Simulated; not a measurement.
# WCaBa2O6, r2SCAN: a self-consistent calculation at fixed positions

Program: an electronic-structure code (development build), plane waves with its own PAW datasets. The cell is a known structure type with other elements put in, at an estimated volume. It was generated, and needn't be a real material.

## Input

Lengths are in Å, energies in eV and positions fractional. Keys for the starting density, mixing and convergence are left out.

```yaml
crystal:
  lattice:
    - [0.0, 4.141181, 4.141181]
    - [4.141181, 0.0, 4.141181]
    - [4.141181, 4.141181, 0.0]
  atoms:
    - { symbol: W, position: [0.0, 0.0, 0.0] }
    - { symbol: Ca, position: [0.5, 0.5, 0.5] }
    - { symbol: Ba, position: [0.25, 0.25, 0.25] }
    - { symbol: Ba, position: [0.75, 0.75, 0.75] }
    - { symbol: O, position: [0.77, 0.23, 0.23] }
    - { symbol: O, position: [0.23, 0.77, 0.23] }
    - { symbol: O, position: [0.23, 0.77, 0.77] }
    - { symbol: O, position: [0.77, 0.23, 0.77] }
    - { symbol: O, position: [0.23, 0.23, 0.77] }
    - { symbol: O, position: [0.77, 0.77, 0.23] }
kpoints:
  mp_grid: { grid: [4, 4, 4], shift: [0.0, 0.0, 0.0] }
magnetization:
  spin_polarized: false
scf:
  occupations: { method: fermi_dirac }
  lower_state_search: "off"
hamiltonian:
  pseudopotentials: { kind: paw }
  xc: r2scan
total_charge: -1
basis:
  ecutwfc: 500
```

## Result

- Free energy: -27561.0883 eV per cell, -2756.1088 eV per atom (its zero depends on the PAW datasets)
- Energy extrapolated to zero smearing: -27561.0271 eV per cell
- Valence electrons: 81
- k-points at the start of the run: 8
- Spin: not polarised

Electrons near each atom are the smooth valence density's integral over a sphere (radii in Å: W 1.40, Ca 1.40, Ba 1.40, O 0.95). The spheres may overlap, only waves up to 11 Å⁻¹ are summed, and the values aren't ionic charges.

| Atom | Electrons |
|---|---|
| W 1 | 13.90 |
| Ca 2 | 8.99 |
| Ba 3 | 7.42 |
| Ba 4 | 7.42 |
| O 5 | 5.82 |
| O 6 | 5.82 |
| O 7 | 5.82 |
| O 8 | 5.82 |
| O 9 | 5.82 |
| O 10 | 5.82 |

Long-wave Fourier components of the smooth valence density, as its integral over the cell times exp(-iG·r), in electrons:

| h k l | d, Å | Re | Im |
|---|---|---|---|
| 0 0 1 | 4.782 | 6.82 | 0.00 |
| 0 1 0 | 4.782 | 6.82 | 0.00 |
| 1 0 0 | 4.782 | 6.82 | 0.00 |
| 1 1 1 | 4.782 | 6.82 | 0.00 |
| 0 1 1 | 4.141 | 16.7 | 0.00 |
| 1 0 1 | 4.141 | 16.7 | 0.00 |
| 1 1 0 | 4.141 | 16.7 | 0.00 |
| 0 1 -1 | 2.928 | 10.6 | 0.00 |
| 1 0 -1 | 2.928 | 10.6 | 0.00 |
| 1 1 2 | 2.928 | 10.6 | 0.00 |
| 1 2 1 | 2.928 | 10.6 | 0.00 |
| 1 -1 0 | 2.928 | 10.6 | 0.00 |
| 2 1 1 | 2.928 | 10.6 | 0.00 |
| 0 0 2 | 2.391 | -16.2 | 0.00 |

This state isn't known to be the ground state.
